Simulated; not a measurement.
# Ag2Ge2Ca, r2SCAN: a self-consistent calculation at fixed positions

Program: an electronic-structure code (development build), plane waves with its own PAW datasets. The cell is a slab in vacuum. It was generated, and needn't be a real material.

## Input

Lengths are in Å, energies in eV and positions fractional. Keys for the starting density, mixing and convergence are left out.

```yaml
crystal:
  lattice:
    - [4.337874, 0.0, 0.0]
    - [2.185954, -5.87985, 0.0]
    - [0.0, 0.0, 15.799754]
  atoms:
    - { symbol: Ag, position: [0.685939, 0.650275, 0.14084] }
    - { symbol: Ag, position: [0.23479, 0.528567, 0.019676] }
    - { symbol: Ge, position: [0.279519, 0.401911, 0.184841] }
    - { symbol: Ge, position: [0.49886, 0.011899, 0.237163] }
    - { symbol: Ca, position: [0.970873, 0.077675, 0.086485] }
kpoints:
  mp_grid: { grid: [5, 3, 1], shift: [0.0, 0.0, 0.0] }
magnetization:
  spin_polarized: false
scf:
  occupations: { method: gaussian, width: 0.0134 }
  lower_state_search: "off"
hamiltonian:
  pseudopotentials: { kind: paw }
  xc: r2scan
basis:
  ecutwfc: 500
```

## Result

- Free energy: -25632.9049 eV per cell, -5126.5810 eV per atom (its zero depends on the PAW datasets)
- Energy extrapolated to zero smearing: -25632.9042 eV per cell
- Valence electrons: 76
- k-points at the start of the run: 8
- Spin: not polarised

Electrons near each atom are the smooth valence density's integral over a sphere (radii in Å: Ag 1.40, Ge 1.40, Ca 1.40). The spheres may overlap, only waves up to 11 Å⁻¹ are summed, and the values aren't ionic charges.

| Atom | Electrons |
|---|---|
| Ag 1 | 18.08 |
| Ag 2 | 17.95 |
| Ge 3 | 12.85 |
| Ge 4 | 12.73 |
| Ca 5 | 8.30 |

Long-wave Fourier components of the smooth valence density, as its integral over the cell times exp(-iG·r), in electrons:

| h k l | d, Å | Re | Im |
|---|---|---|---|
| 0 0 1 | 15.800 | 45.2 | -48.2 |
| 0 0 2 | 7.900 | -4.14 | -41.4 |
| 0 1 0 | 5.880 | -17.3 | 4.82 |
| 0 1 1 | 5.511 | -18.2 | 8.38 |
| 0 1 -1 | 5.511 | -21.0 | 2.56 |
| 0 0 3 | 5.267 | -14.2 | -5.69 |
| 0 1 2 | 4.717 | -10.4 | 16.5 |
| 0 1 -2 | 4.717 | -20.6 | -8.08 |
| 1 1 0 | 4.074 | -15.9 | 10.9 |
| 1 0 0 | 4.066 | -11.1 | -10.9 |
| 0 0 4 | 3.950 | 5.08 | 7.62 |
| 1 1 1 | 3.945 | -0.10 | 26.6 |
| 1 1 -1 | 3.945 | -1.89 | -8.71 |
| 1 0 1 | 3.938 | 0.88 | 4.49 |

This state isn't known to be the ground state.
